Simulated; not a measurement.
# SbCl2, PBE: a self-consistent calculation at fixed positions

Program: an electronic-structure code (development build), plane waves with its own PAW datasets. The system is an isolated atom, molecule or cluster in a periodic box.

## Input

Lengths are in Å, energies in eV and positions fractional. Keys for the starting density, mixing and convergence are left out.

```yaml
crystal:
  lattice:
    - [11.463574, 0.0, 0.0]
    - [0.0, 12.203067, 0.0]
    - [0.0, 0.0, 13.758842]
  atoms:
    - { symbol: Sb, position: [0.503912729, 0.499146268, 0.500152917] }
    - { symbol: Cl, position: [0.43728198, 0.589216856, 0.635665967] }
    - { symbol: Cl, position: [0.56271802, 0.410783144, 0.364334033] }
kpoints:
  mp_grid: { grid: [1, 1, 1], shift: [0.0, 0.0, 0.0] }
magnetization:
  spin_polarized: true
scf:
  occupations: { method: fermi_dirac, width: 0.0621 }
hamiltonian:
  pseudopotentials: { kind: paw }
  xc: pbe
basis:
  ecutwfc: 420
```

## Result

- Free energy: -8642.8932 eV per cell, -2880.9644 eV per atom (its zero depends on the PAW datasets)
- Energy extrapolated to zero smearing: -8642.8502 eV per cell
- Valence electrons: 29
- k-points at the start of the run: 1
- Spin: collinear
- Total spin moment of the cell: about 1.0 μB

Electrons near each atom are the smooth valence density's integral over a sphere (radii in Å: Sb 1.40, Cl 1.28). The spheres may overlap, only waves up to 11 Å⁻¹ are summed, and the values aren't ionic charges. The spin moments are the program's own, from other spheres that don't overlap.

| Atom | Electrons | Spin moment, μB |
|---|---|---|
| Sb 1 | 13.08 | 0.17 |
| Cl 2 | 6.24 | 0.05 |
| Cl 3 | 6.26 | 0.06 |

Long-wave Fourier components of the smooth valence density, as its integral over the cell times exp(-iG·r), in electrons:

| h k l | d, Å | Re | Im |
|---|---|---|---|
| 0 0 1 | 13.759 | -23.3 | 0.03 |
| 0 1 0 | 12.203 | -25.7 | -0.07 |
| 1 0 0 | 11.464 | -26.6 | 0.34 |
| 0 1 1 | 9.130 | 15.7 | 0.04 |
| 0 1 -1 | 9.130 | 26.4 | 0.09 |
| 1 0 1 | 8.807 | 25.4 | -0.36 |
| 1 0 -1 | 8.807 | 17.8 | -0.31 |
| 1 1 0 | 8.355 | 26.4 | -0.27 |
| 1 -1 0 | 8.355 | 21.0 | -0.40 |
| 1 1 1 | 7.141 | -19.7 | 0.28 |
| 1 1 -1 | 7.141 | -22.9 | 0.23 |
| 1 -1 1 | 7.141 | -25.6 | 0.41 |
| 1 -1 -1 | 7.141 | -10.1 | 0.37 |
| 0 0 2 | 6.879 | 11.3 | -0.04 |

This state isn't known to be the ground state.
